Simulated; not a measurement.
# Tb2Mn2Si2, r2SCAN +U with spin-orbit coupling: a self-consistent calculation at fixed positions

Program: an electronic-structure code (development build), plane waves with its own PAW datasets. The cell matches entry 1540847 of the Crystallography Open Database, at 1.043 times its volume per atom.

## Input

Lengths are in Å, energies in eV and positions fractional. Keys for the starting density, mixing and convergence are left out.

```yaml
crystal:
  lattice:
    - [4.06345, 0.0, 0.0]
    - [0.0, 4.06345, 0.0]
    - [0.0, 0.0, 7.232474]
  atoms:
    - { symbol: Tb, position: [0.0, 0.5, 0.666], spin: 6, spin_axis: [0.0, 0.0, 1.0] }
    - { symbol: Tb, position: [0.5, 0.0, 0.334], spin: -6, spin_axis: [0.0, 0.0, 1.0] }
    - { symbol: Mn, position: [0.0, 0.0, 0.0], spin: 4.5, spin_axis: [0.0, 0.0, 1.0] }
    - { symbol: Mn, position: [0.5, 0.5, 0.0], spin: -4.5, spin_axis: [0.0, 0.0, 1.0] }
    - { symbol: Si, position: [0.0, 0.5, 0.216] }
    - { symbol: Si, position: [0.5, 0.0, 0.784] }
kpoints:
  mp_grid: { grid: [5, 5, 3], shift: [0.5, 0.5, 0.0] }
magnetization:
  noncollinear: true
  spin_orbit: true
scf:
  occupations: { method: fermi_dirac }
hamiltonian:
  pseudopotentials: { kind: paw_fr }
  xc: r2scan
  hubbard:
    projectors: all-electron-ortho-atomic
    sites:
      - { species: Mn, l: d, u_eff: 3.72 }
      - { species: Tb, l: f, u_eff: 4.0 }
basis:
  ecutwfc: 500
```

## Result

- Free energy: -28958.8574 eV per cell, -4826.4762 eV per atom (its zero depends on the PAW datasets)
- Energy extrapolated to zero smearing: -28958.8153 eV per cell
- Valence electrons: 76
- k-points at the start of the run: 22
- Spin: spinor wavefunctions
- Total spin moment of the cell: about (0.0, 0.0, 0.0) μB

Electrons near each atom are the smooth valence density's integral over a sphere (radii in Å: Tb 1.40, Mn 1.40, Si 1.40). The spheres may overlap, only waves up to 11 Å⁻¹ are summed, and the values aren't ionic charges. The spin moments are the program's own, under a smooth weight round each atom that overlaps its neighbours', so an atom can show some of a neighbour's spin and they needn't add up to the total.

| Atom | Electrons | Spin moment (x, y, z), μB |
|---|---|---|
| Tb 1 | 16.71 | 0.00, 0.00, 5.87 |
| Tb 2 | 16.71 | 0.00, 0.00, -5.87 |
| Mn 3 | 14.32 | 0.00, 0.00, 3.98 |
| Mn 4 | 14.32 | 0.00, 0.00, -3.98 |
| Si 5 | 3.55 | 0.00, 0.00, 0.02 |
| Si 6 | 3.55 | 0.00, 0.00, -0.02 |

Eigenvalues of the Hubbard occupation matrices (spin and orbital together):

- Tb 1 4f: 0.00 0.00 0.00 0.00 0.01 0.01 1.00 1.00 1.00 1.00 1.00 1.00 1.00 1.00
- Tb 2 4f: 0.00 0.00 0.00 0.00 0.01 0.01 1.00 1.00 1.00 1.00 1.00 1.00 1.00 1.00
- Mn 3 3d: 0.06 0.09 0.10 0.11 0.13 0.97 0.97 0.97 0.98 0.98
- Mn 4 3d: 0.06 0.09 0.10 0.11 0.13 0.97 0.97 0.97 0.98 0.98

Long-wave Fourier components of the smooth valence density, as its integral over the cell times exp(-iG·r), in electrons:

| h k l | d, Å | Re | Im |
|---|---|---|---|
| 0 0 1 | 7.232 | 12.0 | 0.00 |
| 0 0 2 | 3.616 | 6.66 | 0.00 |
| 0 1 1 | 3.543 | 0.00 | -19.0 |
| 0 1 -1 | 3.543 | 0.00 | 19.0 |
| 1 0 1 | 3.543 | 0.00 | 19.0 |
| 1 0 -1 | 3.543 | 0.00 | -19.0 |
| 1 1 0 | 2.873 | -3.85 | 0.00 |
| 1 -1 0 | 2.873 | -3.85 | 0.00 |
| 0 1 2 | 2.701 | 0.00 | 18.9 |
| 0 1 -2 | 2.701 | 0.00 | -18.9 |
| 1 0 2 | 2.701 | 0.00 | -18.9 |
| 1 0 -2 | 2.701 | 0.00 | 18.9 |
| 1 1 1 | 2.670 | 29.2 | 0.00 |
| 1 1 -1 | 2.670 | 29.2 | 0.00 |

This state isn't known to be the ground state. An open f shell has many self-consistent states, and a run often ends in a higher one.
